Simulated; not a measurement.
# SnCa3O, a composed functional: a self-consistent calculation at fixed positions

Program: an electronic-structure code (development build), plane waves with its own PAW datasets. The cell is a slab in vacuum. It was generated, and needn't be a real material.

## Input

Lengths are in Å, energies in eV and positions fractional. Keys for the starting density, mixing and convergence are left out.

```yaml
crystal:
  lattice:
    - [4.851679, 0.0, 0.0]
    - [0.075717, -4.885214, 0.0]
    - [0.0, 0.0, 19.54664967]
  atoms:
    - { symbol: Sn, position: [0.51018, 0.498858, 0.43800145] }
    - { symbol: Ca, position: [0.012574, 0.480675, 0.56063307] }
    - { symbol: Ca, position: [0.501996, 0.963401, 0.56142105] }
    - { symbol: Ca, position: [0.029307, 0.006584, 0.43485713] }
    - { symbol: O, position: [0.019498, 0.018154, 0.56514287] }
kpoints:
  mp_grid: { grid: [4, 4, 1], shift: [0.0, 0.5, 0.0] }
magnetization:
  spin_polarized: false
scf:
  occupations: { method: gaussian, width: 0.0173 }
  lower_state_search: "off"
hamiltonian:
  pseudopotentials: { kind: paw }
  xc: { exchange: r2scan, correlation: pbesol }
efield:
  axis: 3
  dipole_correction: true
basis:
  ecutwfc: 500
```

## Result

- Free energy: -12096.4633 eV per cell, -2419.2927 eV per atom (its zero depends on the PAW datasets)
- Energy extrapolated to zero smearing: -12096.4633 eV per cell
- Valence electrons: 50
- k-points at the start of the run: 8
- Spin: not polarised

Electrons near each atom are the smooth valence density's integral over a sphere (radii in Å: Sn 1.40, Ca 1.40, O 0.95). The spheres may overlap, only waves up to 11 Å⁻¹ are summed, and the values aren't ionic charges.

| Atom | Electrons |
|---|---|
| Sn 1 | 12.24 |
| Ca 2 | 8.46 |
| Ca 3 | 8.43 |
| Ca 4 | 8.33 |
| O 5 | 5.65 |

Long-wave Fourier components of the smooth valence density, as its integral over the cell times exp(-iG·r), in electrons:

| h k l | d, Å | Re | Im |
|---|---|---|---|
| 0 0 1 | 19.547 | -45.5 | 0.52 |
| 0 0 2 | 9.773 | 33.3 | -1.03 |
| 0 0 3 | 6.516 | -16.9 | 1.52 |
| 0 0 4 | 4.887 | 0.11 | -1.92 |
| 0 1 0 | 4.885 | 1.52 | -0.26 |
| 1 0 0 | 4.851 | 1.54 | -1.83 |
| 0 1 1 | 4.739 | -1.52 | 3.75 |
| 0 1 -1 | 4.739 | -1.15 | -3.30 |
| 1 0 1 | 4.708 | -1.19 | 5.20 |
| 1 0 -1 | 4.708 | -1.58 | -1.86 |
| 0 1 2 | 4.370 | 1.11 | -6.40 |
| 0 1 -2 | 4.370 | 0.46 | 6.15 |
| 1 0 2 | 4.345 | 0.56 | -7.52 |
| 1 0 -2 | 4.345 | 1.26 | 5.09 |

This state isn't known to be the ground state.
